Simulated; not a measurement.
# Cu6S8P2, r2SCAN: a self-consistent calculation at fixed positions

Program: an electronic-structure code (development build), plane waves with its own PAW datasets. The cell is strained, with displaced atoms. It was generated, and needn't be a real material. It carries a charge of +1 e.

## Input

Lengths are in Å, energies in eV and positions fractional. Keys for the starting density, mixing and convergence are left out.

```yaml
crystal:
  lattice:
    - [6.614775, 0.0015, 0.014016]
    - [0.001725, 7.417751, -0.01017]
    - [0.013408, -0.008459, 6.393606]
  atoms:
    - { symbol: Cu, position: [0.175649, 0.998359, 0.510264] }
    - { symbol: Cu, position: [0.822669, 0.487228, 0.955197] }
    - { symbol: S, position: [0.365166, 0.28889, 0.330912] }
    - { symbol: S, position: [0.635288, 0.259723, 0.867904] }
    - { symbol: S, position: [0.664112, 0.770785, 0.867597] }
    - { symbol: S, position: [0.355071, 0.770375, 0.307317] }
    - { symbol: P, position: [0.825073, 0.991282, 0.96427] }
    - { symbol: P, position: [0.215397, 0.495687, 0.537299] }
    - { symbol: Cu, position: [0.35495, 0.273431, 0.922706] }
    - { symbol: Cu, position: [0.64599, 0.229236, 0.489243] }
    - { symbol: Cu, position: [0.659914, 0.772929, 0.462351] }
    - { symbol: Cu, position: [0.28274, 0.763588, 0.952028] }
    - { symbol: S, position: [0.826509, 0.986006, 0.353266] }
    - { symbol: S, position: [0.174715, 0.524194, 0.815936] }
    - { symbol: S, position: [0.118422, 0.99684, 0.84922] }
    - { symbol: S, position: [0.873825, 0.486883, 0.354957] }
kpoints:
  mp_grid: { grid: [3, 3, 3], shift: [0.0, 0.0, 0.0] }
magnetization:
  spin_polarized: false
scf:
  occupations: { method: fermi_dirac, width: 0.1324 }
  lower_state_search: "off"
hamiltonian:
  pseudopotentials: { kind: paw }
  xc: r2scan
total_charge: 1
basis:
  ecutwfc: 500
```

## Result

- Free energy: -48559.0959 eV per cell, -3034.9435 eV per atom (its zero depends on the PAW datasets)
- Energy extrapolated to zero smearing: -48558.9555 eV per cell
- Valence electrons: 171
- k-points at the start of the run: 14
- Spin: not polarised

Electrons near each atom are the smooth valence density's integral over a sphere (radii in Å: Cu 1.40, S 1.32, P 1.39). The spheres may overlap, only waves up to 11 Å⁻¹ are summed, and the values aren't ionic charges.

| Atom | Electrons |
|---|---|
| Cu 1 | 18.35 |
| Cu 2 | 18.44 |
| S 3 | 5.31 |
| S 4 | 5.79 |
| S 5 | 5.45 |
| S 6 | 5.24 |
| P 7 | 4.77 |
| P 8 | 4.96 |
| Cu 9 | 18.92 |
| Cu 10 | 18.55 |
| Cu 11 | 18.67 |
| Cu 12 | 18.85 |
| S 13 | 5.39 |
| S 14 | 5.93 |
| S 15 | 5.63 |
| S 16 | 5.08 |

Long-wave Fourier components of the smooth valence density, as the integral over the cell of the density times exp(-iG·r), in electrons:

| h k l | d, Å | Re | Im |
|---|---|---|---|
| 0 1 0 | 7.418 | 3.68 | -0.04 |
| 1 0 0 | 6.615 | -16.9 | -1.97 |
| 0 0 1 | 6.394 | -1.76 | 14.8 |
| 1 1 0 | 4.938 | 4.00 | -9.01 |
| 1 -1 0 | 4.936 | -4.09 | -26.5 |
| 0 1 -1 | 4.849 | -36.6 | 6.15 |
| 0 1 1 | 4.836 | -25.2 | -3.47 |
| 1 0 1 | 4.607 | 17.6 | -17.9 |
| 1 0 -1 | 4.588 | -7.02 | -20.9 |
| 1 -1 1 | 3.916 | -3.90 | -7.86 |
| 1 1 1 | 3.911 | -4.10 | 2.18 |
| 1 1 -1 | 3.906 | -0.06 | -1.61 |
| 1 -1 -1 | 3.898 | -22.2 | -6.49 |
| 0 2 0 | 3.709 | -24.7 | 15.1 |

This state isn't known to be the ground state.
